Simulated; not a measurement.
# Gd2Ir4, PBE: a self-consistent calculation at fixed positions

Program: an electronic-structure code (development build), plane waves with its own PAW datasets. The cell is disordered. It was generated, and needn't be a real material.

## Input

Lengths are in Å, energies in eV and positions fractional. Keys for the starting density, mixing and convergence are left out.

```yaml
crystal:
  lattice:
    - [5.605523, 2.632011, -1.169037]
    - [-0.552007, 4.078944, -0.60141]
    - [-0.295083, 0.552796, 4.882715]
  atoms:
    - { symbol: Gd, position: [0.001053, 0.807743, 0.453106] }
    - { symbol: Gd, position: [0.628763, 0.001866, 0.906304] }
    - { symbol: Ir, position: [0.650838, 0.482535, 0.361393] }
    - { symbol: Ir, position: [0.928259, 0.354775, 0.817731] }
    - { symbol: Ir, position: [0.31875, 0.652993, 0.960407] }
    - { symbol: Ir, position: [0.256468, 0.190931, 0.223878] }
kpoints:
  mp_grid: { grid: [3, 5, 4], shift: [0.0, 0.0, 0.5] }
magnetization:
  spin_polarized: false
scf:
  occupations: { method: fermi_dirac }
  lower_state_search: "off"
hamiltonian:
  pseudopotentials: { kind: paw }
  xc: pbe
basis:
  ecutwfc: 420
```

## Result

- Free energy: -66391.3968 eV per cell, -11065.2328 eV per atom (its zero depends on the PAW datasets)
- Energy extrapolated to zero smearing: -66390.6402 eV per cell
- Valence electrons: 104
- k-points at the start of the run: 30
- Spin: not polarised

Electrons near each atom are the smooth valence density's integral over a sphere (radii in Å: Gd 1.40, Ir 1.40). The spheres may overlap, only waves up to 11 Å⁻¹ are summed, and the values aren't ionic charges.

| Atom | Electrons |
|---|---|
| Gd 1 | 16.07 |
| Gd 2 | 16.05 |
| Ir 3 | 15.96 |
| Ir 4 | 16.06 |
| Ir 5 | 16.12 |
| Ir 6 | 16.04 |

Long-wave Fourier components of the smooth valence density, as its integral over the cell times exp(-iG·r), in electrons:

| h k l | d, Å | Re | Im |
|---|---|---|---|
| 1 0 0 | 5.863 | 2.63 | 1.33 |
| 0 0 1 | 4.829 | 10.5 | -4.35 |
| 1 0 -1 | 4.139 | -3.85 | -16.0 |
| 0 1 0 | 3.941 | -5.11 | -0.71 |
| 1 1 0 | 3.897 | 2.08 | -1.81 |
| 1 0 1 | 3.419 | -24.9 | -2.81 |
| 1 1 -1 | 3.176 | -5.19 | -0.81 |
| 0 1 1 | 3.111 | 2.25 | -4.01 |
| 0 1 -1 | 2.998 | 6.03 | -7.47 |
| 2 0 0 | 2.931 | -3.26 | -3.87 |
| 1 1 1 | 2.907 | -8.39 | -1.38 |
| 1 -1 0 | 2.873 | -3.51 | -1.89 |
| 2 1 0 | 2.823 | 2.31 | -0.72 |
| 2 0 -1 | 2.752 | -3.98 | -4.45 |

This state isn't known to be the ground state.
